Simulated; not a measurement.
# CdZr2, a composed functional: a self-consistent calculation at fixed positions

Program: an electronic-structure code (development build), plane waves with its own PAW datasets. The cell is a known structure type with other elements put in, then strained and with its atoms displaced. It was generated, and needn't be a real material.

## Input

Lengths are in Å, energies in eV and positions fractional. Keys for the starting density, mixing and convergence are left out.

```yaml
crystal:
  lattice:
    - [0.002351, 3.604883, -0.005353]
    - [3.615267, 0.002351, 0.004344]
    - [1.801082, 1.813141, -6.433696]
  atoms:
    - { symbol: Cd, position: [0.054126, 0.993664, 0.992122] }
    - { symbol: Zr, position: [0.407328, 0.408926, 0.305626] }
    - { symbol: Zr, position: [0.592397, 0.620858, 0.739781] }
kpoints:
  mp_grid: { grid: [3, 3, 2], shift: [0, 0, 0] }
magnetization:
  spin_polarized: false
scf:
  occupations: { method: fermi_dirac, width: 0.0154 }
hamiltonian:
  pseudopotentials: { kind: paw }
  xc: { exchange: pbesol, correlation: pbesol, exx: { coeff: 0.428 } }
basis:
  ecutwfc: 420
```

## Result

The hybrid ran on the mesh above. Its free energy and density were then corrected to a 5×5×3 mesh, by adding the change that a PBEsol run showed between the two meshes.

- Free energy: -16538.9931 eV per cell, -5512.9977 eV per atom (its zero depends on the PAW datasets)
- Valence electrons: 44
- k-points at the start of the run: 10
- Spin: not polarised

Electrons near each atom are the smooth valence density's integral over a sphere (radii in Å: Cd 1.40, Zr 1.40). The spheres may overlap, only waves up to 11 Å⁻¹ are summed, and the values aren't ionic charges.

| Atom | Electrons |
|---|---|
| Cd 1 | 18.91 |
| Zr 2 | 9.56 |
| Zr 3 | 9.65 |

Long-wave Fourier components of the smooth valence density, as its integral over the cell times exp(-iG·r), in electrons:

| h k l | d, Å | Re | Im |
|---|---|---|---|
| 0 0 1 | 6.433 | 14.0 | 1.50 |
| 0 1 0 | 3.483 | 4.25 | 1.64 |
| 0 1 1 | 3.478 | 8.95 | 2.66 |
| 1 0 1 | 3.474 | 9.31 | -3.57 |
| 1 0 0 | 3.469 | 2.71 | -4.96 |
| 0 0 2 | 3.217 | 3.15 | 4.65 |
| 0 1 -1 | 2.768 | 20.5 | 0.21 |
| 1 0 2 | 2.764 | 22.0 | -5.91 |
| 0 1 2 | 2.761 | 21.8 | -1.85 |
| 1 0 -1 | 2.756 | 18.9 | -3.74 |
| 1 1 1 | 2.554 | 19.2 | -4.79 |
| 1 -1 0 | 2.551 | 20.3 | -3.53 |
| 1 -1 1 | 2.374 | 8.04 | -3.51 |
| 1 1 2 | 2.374 | 5.71 | -0.19 |

This state isn't known to be the ground state.
